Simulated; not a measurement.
# Ag4MgZn3, PBE: a self-consistent calculation at fixed positions

Program: an electronic-structure code (development build), plane waves with its own PAW datasets. The cell is a crystal's, with a point defect. It was generated, and needn't be a real material.

## Input

Lengths are in Å, energies in eV and positions fractional. Keys for the starting density, mixing and convergence are left out.

```yaml
crystal:
  lattice:
    - [3.17795, 3.202667, -3.097982]
    - [-2.972689, 2.944329, 3.044905]
    - [3.15767, 0.076092, 3.153794]
  atoms:
    - { symbol: Ag, position: [0.959082, 0.989173, 0.001085] }
    - { symbol: Ag, position: [0.508868, 0.517153, 0.06561] }
    - { symbol: Ag, position: [0.765161, 0.318158, 0.50037] }
    - { symbol: Ag, position: [0.257156, 0.748877, 0.482333] }
    - { symbol: Mg, position: [0.256548, 0.253097, 0.527092] }
    - { symbol: Zn, position: [0.759949, 0.736731, 0.511369] }
    - { symbol: Zn, position: [0.511582, 0.030533, 0.020159] }
    - { symbol: Zn, position: [0.009488, 0.484373, 0.991345] }
kpoints:
  mp_grid: { grid: [4, 4, 4], shift: [0.5, 0.5, 0.5] }
magnetization:
  spin_polarized: false
scf:
  occupations: { method: fermi_dirac }
  lower_state_search: "off"
hamiltonian:
  pseudopotentials: { kind: paw }
  xc: pbe
basis:
  ecutwfc: 420
```

## Result

- Free energy: -42242.0501 eV per cell, -5280.2563 eV per atom (its zero depends on the PAW datasets)
- Energy extrapolated to zero smearing: -42242.0170 eV per cell
- Valence electrons: 122
- k-points at the start of the run: 32
- Spin: not polarised

Electrons near each atom are the smooth valence density's integral over a sphere (radii in Å: Ag 1.40, Mg 1.40, Zn 1.40). The spheres may overlap, only waves up to 11 Å⁻¹ are summed, and the values aren't ionic charges.

| Atom | Electrons |
|---|---|
| Ag 1 | 18.31 |
| Ag 2 | 18.35 |
| Ag 3 | 18.44 |
| Ag 4 | 18.26 |
| Mg 5 | 9.30 |
| Zn 6 | 11.75 |
| Zn 7 | 11.42 |
| Zn 8 | 11.49 |

Long-wave Fourier components of the smooth valence density, as its integral over the cell times exp(-iG·r), in electrons:

| h k l | d, Å | Re | Im |
|---|---|---|---|
| 1 0 0 | 5.157 | 0.61 | 6.94 |
| 0 1 0 | 4.876 | -7.90 | 3.05 |
| 0 0 1 | 4.461 | 0.58 | -6.65 |
| 1 -1 0 | 4.341 | -1.06 | -1.78 |
| 1 0 1 | 3.423 | -0.64 | 9.82 |
| 0 1 1 | 3.338 | 10.2 | 0.64 |
| 1 0 -1 | 3.327 | 0.32 | -4.36 |
| 0 1 -1 | 3.247 | 4.98 | -6.55 |
| 1 -1 -1 | 3.111 | 16.8 | 9.82 |
| 1 -1 1 | 3.111 | 17.3 | 6.97 |
| 1 1 0 | 3.068 | 16.2 | -2.73 |
| 2 -1 0 | 2.679 | 4.10 | 8.37 |
| 2 0 0 | 2.579 | -0.23 | 6.82 |
| 1 1 1 | 2.570 | -1.45 | 2.52 |

This state isn't known to be the ground state.
